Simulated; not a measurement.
# FMg, HSE06: a self-consistent calculation at fixed positions

Program: an electronic-structure code (development build), plane waves with its own PAW datasets. The cell is a known structure type with other elements put in, at an estimated volume. It was generated, and needn't be a real material.

## Input

Lengths are in Å, energies in eV and positions fractional. Keys for the starting density, mixing and convergence are left out.

```yaml
crystal:
  lattice:
    - [2.973045, 0.0, 0.0]
    - [0.0, 2.973045, 0.0]
    - [0.0, 0.0, 2.973045]
  atoms:
    - { symbol: F, position: [0.0, 0.0, 0.0] }
    - { symbol: Mg, position: [0.5, 0.5, 0.5] }
kpoints:
  mp_grid: { grid: [4, 4, 4], shift: [0, 0, 0] }
magnetization:
  spin_polarized: false
scf:
  occupations: { method: fermi_dirac, width: 0.0415 }
hamiltonian:
  pseudopotentials: { kind: paw }
  xc: hse06
basis:
  ecutwfc: 420
```

## Result

The hybrid ran on the mesh above. Its free energy and density were then corrected to a 6×6×6 mesh, by adding the change that a PBE run showed between the two meshes.

- Free energy: -2732.1856 eV per cell, -1366.0928 eV per atom (its zero depends on the PAW datasets)
- Valence electrons: 17
- k-points at the start of the run: 10
- Spin: not polarised

Electrons near each atom are the smooth valence density's integral over a sphere (radii in Å: F 0.96, Mg 1.40). The spheres may overlap, only waves up to 11 Å⁻¹ are summed, and the values aren't ionic charges.

| Atom | Electrons |
|---|---|
| F 1 | 6.71 |
| Mg 2 | 8.83 |

Long-wave Fourier components of the smooth valence density, as its integral over the cell times exp(-iG·r), in electrons:

| h k l | d, Å | Re | Im |
|---|---|---|---|
| 0 0 1 | 2.973 | -1.55 | 0.00 |
| 0 1 0 | 2.973 | -1.55 | 0.00 |
| 1 0 0 | 2.973 | -1.55 | 0.00 |
| 0 1 1 | 2.102 | 10.1 | 0.00 |
| 0 1 -1 | 2.102 | 10.1 | 0.00 |
| 1 0 1 | 2.102 | 10.1 | 0.00 |
| 1 0 -1 | 2.102 | 10.1 | 0.00 |
| 1 1 0 | 2.102 | 10.1 | 0.00 |
| 1 -1 0 | 2.102 | 10.1 | 0.00 |
| 1 1 1 | 1.716 | -1.94 | 0.00 |
| 1 1 -1 | 1.716 | -1.94 | 0.00 |
| 1 -1 1 | 1.716 | -1.94 | 0.00 |
| 1 -1 -1 | 1.716 | -1.94 | 0.00 |
| 0 0 2 | 1.486 | 7.14 | 0.00 |

This state isn't known to be the ground state.
